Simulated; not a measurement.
# Cs2Cl6Tl2, r2SCAN: a self-consistent calculation at fixed positions

Program: an electronic-structure code (development build), plane waves with its own PAW datasets. The cell is a known structure type with other elements put in, at an estimated volume, with no exact symmetry. It was generated, and needn't be a real material.

## Input

Lengths are in Å, energies in eV and positions fractional. Keys for the starting density, mixing and convergence are left out.

```yaml
crystal:
  lattice:
    - [7.69765256, 0.14484243, -0.09446171]
    - [-3.72338961, 6.61948358, 0.02320253]
    - [-0.08082301, -0.0237397, 6.78369018]
  atoms:
    - { symbol: Cs, position: [0.649818, 0.290757, 0.243096] }
    - { symbol: Cs, position: [0.30937, 0.657478, 0.754274] }
    - { symbol: Cl, position: [0.163062, 0.831122, 0.262269] }
    - { symbol: Cl, position: [0.321784, 0.171274, 0.744136] }
    - { symbol: Cl, position: [0.148332, 0.331549, 0.25289] }
    - { symbol: Cl, position: [0.841796, 0.155584, 0.745351] }
    - { symbol: Cl, position: [0.673385, 0.833436, 0.228217] }
    - { symbol: Cl, position: [0.855333, 0.653517, 0.759385] }
    - { symbol: Tl, position: [0.010294, 0.996378, 0.000585] }
    - { symbol: Tl, position: [0.997249, 0.002046, 0.478954] }
kpoints:
  mp_grid: { grid: [3, 3, 3], shift: [0.0, 0.0, 0.5] }
magnetization:
  spin_polarized: false
scf:
  occupations: { method: fermi_dirac }
  lower_state_search: "off"
hamiltonian:
  pseudopotentials: { kind: paw }
  xc: r2scan
basis:
  ecutwfc: 500
```

## Result

- Free energy: -40804.1899 eV per cell, -4080.4190 eV per atom (its zero depends on the PAW datasets)
- Energy extrapolated to zero smearing: -40804.0919 eV per cell
- Valence electrons: 86
- k-points at the start of the run: 14
- Spin: not polarised

Electrons near each atom are the smooth valence density's integral over a sphere (radii in Å: Cs 1.40, Cl 1.28, Tl 1.40). The spheres may overlap, only waves up to 11 Å⁻¹ are summed, and the values aren't ionic charges.

| Atom | Electrons |
|---|---|
| Cs 1 | 6.66 |
| Cs 2 | 6.67 |
| Cl 3 | 6.19 |
| Cl 4 | 6.18 |
| Cl 5 | 6.18 |
| Cl 6 | 6.18 |
| Cl 7 | 6.18 |
| Cl 8 | 6.16 |
| Tl 9 | 11.19 |
| Tl 10 | 11.20 |

Long-wave Fourier components of the smooth valence density, as its integral over the cell times exp(-iG·r), in electrons:

| h k l | d, Å | Re | Im |
|---|---|---|---|
| 0 0 1 | 6.782 | 0.80 | -1.36 |
| 1 0 0 | 6.779 | 24.2 | -1.61 |
| 0 1 0 | 6.688 | 22.6 | -0.90 |
| 1 -1 0 | 6.563 | 19.6 | -0.11 |
| 1 0 -1 | 4.854 | -2.10 | 0.35 |
| 0 1 -1 | 4.777 | 0.33 | 4.30 |
| 1 -1 -1 | 4.758 | -0.25 | 0.17 |
| 0 1 1 | 4.747 | -0.73 | -1.96 |
| 1 0 1 | 4.737 | 0.92 | 0.96 |
| 1 -1 1 | 4.676 | 1.12 | -1.35 |
| 1 1 0 | 3.922 | 16.5 | 2.19 |
| 2 -1 0 | 3.846 | 16.1 | -0.46 |
| 1 -2 0 | 3.796 | 16.2 | 0.04 |
| 1 1 -1 | 3.422 | -0.98 | 0.68 |

This state isn't known to be the ground state.
